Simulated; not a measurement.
# CrW2B2, PBE with spin-orbit coupling: a self-consistent calculation at fixed positions

Program: an electronic-structure code (development build), plane waves with its own PAW datasets. The cell is a known structure type with other elements put in, at an estimated volume. It was generated, and needn't be a real material.

## Input

Lengths are in Å, energies in eV and positions fractional. Keys for the starting density, mixing and convergence are left out.

```yaml
crystal:
  lattice:
    - [0.0, 0.0, 3.208693]
    - [3.572789, -2.304764, 1.604346]
    - [3.572789, 2.304764, -1.604346]
  atoms:
    - { symbol: Cr, position: [0.0, 0.0, 0.0], spin: 3, spin_axis: [0.78621, 0.50718, -0.35305] }
    - { symbol: W, position: [0.5, 0.705, 0.705], spin: 1, spin_axis: [0.78621, 0.50718, -0.35305] }
    - { symbol: W, position: [0.5, 0.295, 0.295], spin: 1, spin_axis: [0.78621, 0.50718, -0.35305] }
    - { symbol: B, position: [0.8, 0.7, 0.3] }
    - { symbol: B, position: [0.2, 0.3, 0.7] }
kpoints:
  mp_grid: { grid: [7, 5, 5], shift: [0.5, 0.0, 0.0] }
magnetization:
  noncollinear: true
  spin_orbit: true
scf:
  occupations: { method: fermi_dirac, width: 0.0495 }
hamiltonian:
  pseudopotentials: { kind: paw_fr }
  xc: pbe
basis:
  ecutwfc: 420
```

## Result

- Free energy: -24510.3490 eV per cell, -4902.0698 eV per atom (its zero depends on the PAW datasets)
- Energy extrapolated to zero smearing: -24510.3406 eV per cell
- Valence electrons: 48
- k-points at the start of the run: 88
- Spin: spinor wavefunctions, with every site's spin moment under 0.01 μB

Electrons near each atom are the smooth valence density's integral over a sphere (radii in Å: Cr 1.40, W 1.40, B 1.15). The spheres may overlap, only waves up to 11 Å⁻¹ are summed, and the values aren't ionic charges.

| Atom | Electrons |
|---|---|
| Cr 1 | 14.44 |
| W 2 | 12.75 |
| W 3 | 12.75 |
| B 4 | 3.30 |
| B 5 | 3.30 |

Long-wave Fourier components of the smooth valence density, as its integral over the cell times exp(-iG·r), in electrons:

| h k l | d, Å | Re | Im |
|---|---|---|---|
| 0 0 1 | 3.873 | 4.53 | 0.00 |
| 0 1 0 | 3.873 | 4.53 | 0.00 |
| 0 1 1 | 3.573 | -0.79 | 0.00 |
| 1 0 -1 | 2.927 | 10.6 | 0.00 |
| 1 1 0 | 2.927 | 10.6 | 0.00 |
| 1 0 0 | 2.634 | -3.11 | 0.00 |
| 1 1 -1 | 2.634 | -3.11 | 0.00 |
| 0 1 -1 | 2.305 | 16.3 | 0.00 |
| 1 1 1 | 2.120 | 14.7 | 0.00 |
| 1 -1 -1 | 2.120 | 14.7 | 0.00 |
| 1 0 -2 | 2.120 | 14.7 | 0.00 |
| 1 2 0 | 2.120 | 14.7 | 0.00 |
| 0 1 2 | 2.116 | 13.0 | 0.00 |
| 0 2 1 | 2.116 | 13.0 | 0.00 |

This state isn't known to be the ground state.
